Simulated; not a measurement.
# O8Co4BaSr, a composed functional: a self-consistent calculation at fixed positions

Program: an electronic-structure code (development build), plane waves with its own PAW datasets. The cell is a known structure type with other elements put in, at an estimated volume. It was generated, and needn't be a real material.

## Input

Lengths are in Å, energies in eV and positions fractional. Keys for the starting density, mixing and convergence are left out.

```yaml
crystal:
  lattice:
    - [5.510973, 0.0, 0.0]
    - [-2.755486, 4.772644, 0.0]
    - [0.0, 0.0, 8.191631]
  atoms:
    - { symbol: O, position: [0.3333, 0.6667, 0.0] }
    - { symbol: O, position: [0.6667, 0.3333, 0.0] }
    - { symbol: O, position: [0.346, 0.0, 0.28] }
    - { symbol: O, position: [0.0, 0.346, 0.28] }
    - { symbol: O, position: [0.654, 0.654, 0.28] }
    - { symbol: O, position: [0.0, 0.654, 0.72] }
    - { symbol: O, position: [0.654, 0.0, 0.72] }
    - { symbol: O, position: [0.346, 0.346, 0.72] }
    - { symbol: Co, position: [0.3333, 0.6667, 0.225] }
    - { symbol: Co, position: [0.3333, 0.6667, 0.775] }
    - { symbol: Co, position: [0.6667, 0.3333, 0.775] }
    - { symbol: Co, position: [0.6667, 0.3333, 0.225] }
    - { symbol: Ba, position: [0.0, 0.0, 0.0] }
    - { symbol: Sr, position: [0.0, 0.0, 0.5] }
kpoints:
  mp_grid: { grid: [4, 4, 3], shift: [0.0, 0.0, 0.0] }
magnetization:
  spin_polarized: false
scf:
  occupations: { method: fermi_dirac }
  lower_state_search: "off"
hamiltonian:
  pseudopotentials: { kind: paw }
  xc: { exchange: rpw86, correlation: lyp }
basis:
  ecutwfc: 420
```

## Result

- Free energy: -34787.5597 eV per cell, -2484.8257 eV per atom (its zero depends on the PAW datasets)
- Energy extrapolated to zero smearing: -34787.2943 eV per cell
- Valence electrons: 136
- k-points at the start of the run: 17
- Spin: not polarised

Electrons near each atom are the smooth valence density's integral over a sphere (radii in Å: O 0.95, Co 1.39, Ba 1.40, Sr 1.40). The spheres may overlap, only waves up to 11 Å⁻¹ are summed, and the values aren't ionic charges.

| Atom | Electrons |
|---|---|
| O 1 | 5.62 |
| O 2 | 5.62 |
| O 3 | 5.64 |
| O 4 | 5.64 |
| O 5 | 5.64 |
| O 6 | 5.64 |
| O 7 | 5.64 |
| O 8 | 5.64 |
| Co 9 | 17.52 |
| Co 10 | 17.52 |
| Co 11 | 17.52 |
| Co 12 | 17.52 |
| Ba 13 | 7.35 |
| Sr 14 | 7.97 |

Long-wave Fourier components of the smooth valence density, as its integral over the cell times exp(-iG·r), in electrons:

| h k l | d, Å | Re | Im |
|---|---|---|---|
| 0 0 1 | 8.192 | 14.8 | 0.00 |
| 0 1 0 | 4.773 | -23.2 | 0.00 |
| 1 0 0 | 4.773 | -23.2 | 0.00 |
| 1 -1 0 | 4.773 | -23.2 | 0.00 |
| 1 0 1 | 4.124 | -10.3 | 0.00 |
| 1 0 -1 | 4.124 | -10.3 | 0.00 |
| 0 1 1 | 4.124 | -10.3 | 0.00 |
| 0 1 -1 | 4.124 | -10.3 | 0.00 |
| 1 -1 1 | 4.124 | -10.3 | 0.00 |
| 1 -1 -1 | 4.124 | -10.3 | 0.00 |
| 0 0 2 | 4.096 | -60.6 | 0.00 |
| 0 1 2 | 3.108 | 29.0 | 0.00 |
| 0 1 -2 | 3.108 | 29.0 | 0.00 |
| 1 0 2 | 3.108 | 29.0 | 0.00 |

This state isn't known to be the ground state.
